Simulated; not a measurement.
# NaNi4As3, PBEsol: a self-consistent calculation at fixed positions

Program: an electronic-structure code (development build), plane waves with its own PAW datasets. The cell is a known structure type with other elements put in, at an estimated volume. It was generated, and needn't be a real material.

## Input

Lengths are in Å, energies in eV and positions fractional. Keys for the starting density, mixing and convergence are left out.

```yaml
crystal:
  lattice:
    - [2.031671, 3.518951, 0.0]
    - [-2.031671, 3.518951, 0.0]
    - [0.0, -2.345967, 10.674706]
  atoms:
    - { symbol: Na, position: [0.5, 0.5, 0.5] }
    - { symbol: Ni, position: [0.09206, 0.09206, 0.27618] }
    - { symbol: Ni, position: [0.90794, 0.90794, 0.72382] }
    - { symbol: Ni, position: [0.3006, 0.3006, 0.9018] }
    - { symbol: Ni, position: [0.6994, 0.6994, 0.0982] }
    - { symbol: As, position: [0.22599, 0.22599, 0.67797] }
    - { symbol: As, position: [0.77401, 0.77401, 0.32203] }
    - { symbol: As, position: [0.0, 0.0, 0.0] }
kpoints:
  mp_grid: { grid: [5, 5, 2], shift: [0.0, 0.0, 0.0] }
magnetization:
  spin_polarized: true
  magnetic_field: -24.68
scf:
  occupations: { method: gaussian, width: 0.0464 }
hamiltonian:
  pseudopotentials: { kind: paw }
  xc: pbesol
basis:
  ecutwfc: 420
```

## Result

- Free energy: -39134.4796 eV per cell, -4891.8100 eV per atom (its zero depends on the PAW datasets)
- Energy extrapolated to zero smearing: -39134.4742 eV per cell
- Valence electrons: 126
- k-points at the start of the run: 18
- Spin: collinear
- Total spin moment of the cell: about -0.2 μB

Electrons near each atom are the smooth valence density's integral over a sphere (radii in Å: Na 1.40, Ni 1.38, As 1.40). The spheres may overlap, only waves up to 11 Å⁻¹ are summed, and the values aren't ionic charges. The spin moments are the program's own, from other spheres that don't overlap.

| Atom | Electrons | Spin moment, μB |
|---|---|---|
| Na 1 | 8.25 | 0.00 |
| Ni 2 | 17.47 | -0.05 |
| Ni 3 | 17.47 | -0.05 |
| Ni 4 | 17.39 | -0.02 |
| Ni 5 | 17.39 | -0.02 |
| As 6 | 14.13 | -0.01 |
| As 7 | 14.13 | -0.01 |
| As 8 | 13.97 | 0.00 |

Long-wave Fourier components of the smooth valence density, as its integral over the cell times exp(-iG·r), in electrons:

| h k l | d, Å | Re | Im |
|---|---|---|---|
| 0 0 1 | 10.675 | 16.0 | 0.00 |
| 0 0 2 | 5.337 | -15.3 | 0.00 |
| 0 0 3 | 3.558 | 31.4 | 0.00 |
| 0 1 0 | 3.498 | 22.4 | 0.00 |
| 1 0 0 | 3.498 | 22.4 | 0.00 |
| 1 1 -1 | 3.498 | 22.4 | 0.00 |
| 0 1 -1 | 3.437 | -14.6 | 0.00 |
| 1 0 -1 | 3.437 | -14.6 | 0.00 |
| 1 1 0 | 3.437 | -14.6 | 0.00 |
| 0 1 1 | 3.221 | 23.7 | 0.00 |
| 1 0 1 | 3.221 | 23.7 | 0.00 |
| 1 1 -2 | 3.221 | 23.7 | 0.00 |
| 0 1 -2 | 3.084 | -36.7 | 0.00 |
| 1 0 -2 | 3.084 | -36.7 | 0.00 |

This state isn't known to be the ground state.
